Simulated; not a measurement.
# WAl2B2, PBE with spin-orbit coupling: a self-consistent calculation at fixed positions

Program: an electronic-structure code (development build), plane waves with its own PAW datasets. The cell is a crystal's, with a point defect. It was generated, and needn't be a real material.

## Input

Lengths are in Å, energies in eV and positions fractional. Keys for the starting density, mixing and convergence are left out.

```yaml
crystal:
  lattice:
    - [3.092138, 0.060293, 0.023235]
    - [1.41513, -6.77511, 0.070514]
    - [-0.022512, 0.026276, -2.976412]
  atoms:
    - { symbol: W, position: [0.080875, 0.820921, 0.263468], spin: 1, spin_axis: [-0.00756, 0.00883, -0.99993] }
    - { symbol: Al, position: [0.31283, 0.387594, 0.279081] }
    - { symbol: Al, position: [0.687427, 0.592056, 0.750083] }
    - { symbol: B, position: [0.472828, 0.070328, 0.265933] }
    - { symbol: B, position: [0.529935, 0.931833, 0.748024] }
kpoints:
  mp_grid: { grid: [6, 3, 6], shift: [0.0, 0.0, 0.0] }
magnetization:
  noncollinear: true
  spin_orbit: true
scf:
  occupations: { method: fermi_dirac }
hamiltonian:
  pseudopotentials: { kind: paw_fr }
  xc: pbe
basis:
  ecutwfc: 420
```

## Result

- Free energy: -11794.9737 eV per cell, -2358.9947 eV per atom (its zero depends on the PAW datasets)
- Energy extrapolated to zero smearing: -11794.9418 eV per cell
- Valence electrons: 26
- k-points at the start of the run: 108
- Spin: spinor wavefunctions, with every site's spin moment under 0.01 μB

Electrons near each atom are the smooth valence density's integral over a sphere (radii in Å: W 1.40, Al 1.40, B 1.15). The spheres may overlap, only waves up to 11 Å⁻¹ are summed, and the values aren't ionic charges.

| Atom | Electrons |
|---|---|
| W 1 | 12.93 |
| Al 2 | 2.36 |
| Al 3 | 2.79 |
| B 4 | 3.06 |
| B 5 | 3.39 |

Long-wave Fourier components of the smooth valence density, as its integral over the cell times exp(-iG·r), in electrons:

| h k l | d, Å | Re | Im |
|---|---|---|---|
| 0 1 0 | 6.801 | 6.45 | 10.7 |
| 0 2 0 | 3.400 | -2.68 | 6.41 |
| 1 0 0 | 3.039 | 3.30 | -3.58 |
| 1 1 0 | 2.988 | 3.12 | 4.24 |
| 0 0 1 | 2.976 | -0.90 | -7.17 |
| 0 1 -1 | 2.744 | -4.82 | 2.38 |
| 0 1 1 | 2.708 | 4.17 | -3.18 |
| 1 -1 0 | 2.601 | -1.77 | -6.13 |
| 1 2 0 | 2.508 | -2.33 | 5.71 |
| 0 3 0 | 2.267 | -4.47 | -1.02 |
| 0 2 -1 | 2.260 | -2.40 | -3.34 |
| 0 2 1 | 2.220 | 2.66 | 2.68 |
| 1 0 -1 | 2.138 | 2.08 | 4.03 |
| 1 1 -1 | 2.129 | -3.00 | 3.34 |

This state isn't known to be the ground state.
